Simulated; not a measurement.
# Ni2N4H4S4Ta2, PBE: a self-consistent calculation at fixed positions

Program: an electronic-structure code (development build), plane waves with its own PAW datasets. The cell is a stack of two films. It was generated, and needn't be a real material.

## Input

Lengths are in Å, energies in eV and positions fractional. Keys for the starting density, mixing and convergence are left out.

```yaml
crystal:
  lattice:
    - [5.832721, -0.032726, -0.099907]
    - [0.417792, 2.956442, -0.040857]
    - [-0.200993, -0.127093, 11.255865]
  atoms:
    - { symbol: Ni, position: [0.021606, 0.641916, 0.141893] }
    - { symbol: Ni, position: [0.513514, 0.145041, 0.021915] }
    - { symbol: "N", position: [0.002779, 0.10946, 0.230799] }
    - { symbol: "N", position: [0.506344, 0.176251, 0.326329] }
    - { symbol: "N", position: [0.069977, 0.179149, 0.044166] }
    - { symbol: "N", position: [0.573485, 0.630378, 0.128757] }
    - { symbol: H, position: [0.843942, 0.178412, 0.286502] }
    - { symbol: H, position: [0.345629, 0.180046, 0.286056] }
    - { symbol: H, position: [0.073603, 0.629848, 0.356203] }
    - { symbol: H, position: [0.552655, 0.708024, 0.200604] }
    - { symbol: S, position: [0.234117, 0.975111, 0.476973] }
    - { symbol: S, position: [0.296967, 0.417838, 0.774822] }
    - { symbol: S, position: [0.774776, 0.733403, 0.628357] }
    - { symbol: S, position: [0.832232, 0.223371, 0.902526] }
    - { symbol: Ta, position: [0.479422, 0.340913, 0.56293] }
    - { symbol: Ta, position: [0.55227, 0.843611, 0.835222] }
kpoints:
  mp_grid: { grid: [3, 6, 2], shift: [0.0, 0.5, 0.5] }
magnetization:
  spin_polarized: false
scf:
  occupations: { method: fermi_dirac }
  lower_state_search: "off"
hamiltonian:
  pseudopotentials: { kind: paw }
  xc: pbe
basis:
  ecutwfc: 420
```

## Result

- Free energy: -36741.1351 eV per cell, -2296.3209 eV per atom (its zero depends on the PAW datasets)
- Energy extrapolated to zero smearing: -36740.9775 eV per cell
- Valence electrons: 110
- k-points at the start of the run: 18
- Spin: not polarised

Electrons near each atom are the smooth valence density's integral over a sphere (radii in Å: Ni 1.38, N 1.02, H 0.66, S 1.32, Ta 1.40). The spheres may overlap, only waves up to 11 Å⁻¹ are summed, and the values aren't ionic charges.

| Atom | Electrons |
|---|---|
| Ni 1 | 18.95 |
| Ni 2 | 18.07 |
| N 3 | 5.04 |
| N 4 | 4.68 |
| N 5 | 4.70 |
| N 6 | 5.08 |
| H 7 | 0.77 |
| H 8 | 0.95 |
| H 9 | 0.45 |
| H 10 | 1.36 |
| S 11 | 5.66 |
| S 12 | 5.83 |
| S 13 | 5.52 |
| S 14 | 5.65 |
| Ta 15 | 11.67 |
| Ta 16 | 12.09 |

Long-wave Fourier components of the smooth valence density, as its integral over the cell times exp(-iG·r), in electrons:

| h k l | d, Å | Re | Im |
|---|---|---|---|
| 0 0 1 | 11.249 | 25.0 | -6.27 |
| 1 0 0 | 5.778 | -18.4 | 0.89 |
| 0 0 2 | 5.624 | 10.3 | -19.4 |
| 1 0 -1 | 5.207 | 6.68 | 26.8 |
| 1 0 1 | 5.075 | -2.63 | -13.7 |
| 1 0 -2 | 4.095 | -15.0 | 11.0 |
| 1 0 2 | 3.968 | -16.5 | -13.7 |
| 0 0 3 | 3.749 | -10.8 | -3.66 |
| 1 0 -3 | 3.192 | -7.10 | 6.79 |
| 1 0 3 | 3.101 | -22.3 | 0.56 |
| 0 1 0 | 2.958 | 3.56 | -6.52 |
| 2 0 0 | 2.889 | 39.6 | -9.64 |
| 0 1 -1 | 2.877 | 3.81 | -2.59 |
| 0 1 1 | 2.845 | 6.21 | 1.75 |

This state isn't known to be the ground state.
